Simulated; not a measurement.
# Sn2Ag2La2, a composed functional: a self-consistent calculation at fixed positions

Program: an electronic-structure code (development build), plane waves with its own PAW datasets. The cell is a known structure type with other elements put in, at an estimated volume. It was generated, and needn't be a real material.

## Input

Lengths are in Å, energies in eV and positions fractional. Keys for the starting density, mixing and convergence are left out.

```yaml
crystal:
  lattice:
    - [2.34479, 4.061296, 0.0]
    - [-2.34479, 4.061296, 0.0]
    - [0.0, 0.0, 8.12362]
  atoms:
    - { symbol: Sn, position: [0.3333, 0.3334, 0.4582] }
    - { symbol: Sn, position: [0.6666, 0.6667, 0.9582] }
    - { symbol: Ag, position: [0.3333, 0.3334, 0.0014] }
    - { symbol: Ag, position: [0.6666, 0.6667, 0.5014] }
    - { symbol: La, position: [0.0, 0.0, 0.25] }
    - { symbol: La, position: [0.0, 0.0, 0.75] }
kpoints:
  mp_grid: { grid: [3, 3, 1], shift: [0, 0, 0] }
magnetization:
  spin_polarized: false
scf:
  occupations: { method: fermi_dirac, width: 0.0973 }
hamiltonian:
  pseudopotentials: { kind: paw }
  xc: { exchange: pbesol, correlation: pbesol, exx: { coeff: 0.37 } }
basis:
  ecutwfc: 420
```

## Result

The hybrid ran on the mesh above. Its free energy and density were then corrected to a 5×5×3 mesh, by adding the change that a PBEsol run showed between the two meshes.

- Free energy: -39492.0570 eV per cell, -6582.0095 eV per atom (its zero depends on the PAW datasets)
- Valence electrons: 88
- k-points at the start of the run: 4
- Spin: not polarised

Electrons near each atom are the smooth valence density's integral over a sphere (radii in Å: Sn 1.40, Ag 1.40, La 1.40). The spheres may overlap, only waves up to 11 Å⁻¹ are summed, and the values aren't ionic charges.

| Atom | Electrons |
|---|---|
| Sn 1 | 12.45 |
| Sn 2 | 12.45 |
| Ag 3 | 18.23 |
| Ag 4 | 18.23 |
| La 5 | 8.11 |
| La 6 | 8.11 |

Long-wave Fourier components of the smooth valence density, as its integral over the cell times exp(-iG·r), in electrons:

| h k l | d, Å | Re | Im |
|---|---|---|---|
| 0 0 2 | 4.062 | 35.8 | 9.78 |
| 1 1 0 | 4.061 | -13.4 | 0.00 |
| 0 1 0 | 4.061 | -13.4 | 0.01 |
| 1 0 0 | 4.061 | -13.4 | -0.01 |
| 1 1 1 | 3.633 | 4.55 | 8.81 |
| 1 1 -1 | 3.633 | -4.55 | 8.81 |
| 0 1 1 | 3.633 | -4.56 | -8.81 |
| 0 1 -1 | 3.633 | 4.55 | -8.81 |
| 1 0 1 | 3.633 | -4.55 | -8.81 |
| 1 0 -1 | 3.633 | 4.56 | -8.81 |
| 1 1 2 | 2.872 | -26.2 | -3.74 |
| 1 1 -2 | 2.872 | -26.2 | 3.74 |
| 0 1 2 | 2.872 | -26.2 | -3.74 |
| 0 1 -2 | 2.872 | -26.2 | 3.75 |

This state isn't known to be the ground state.
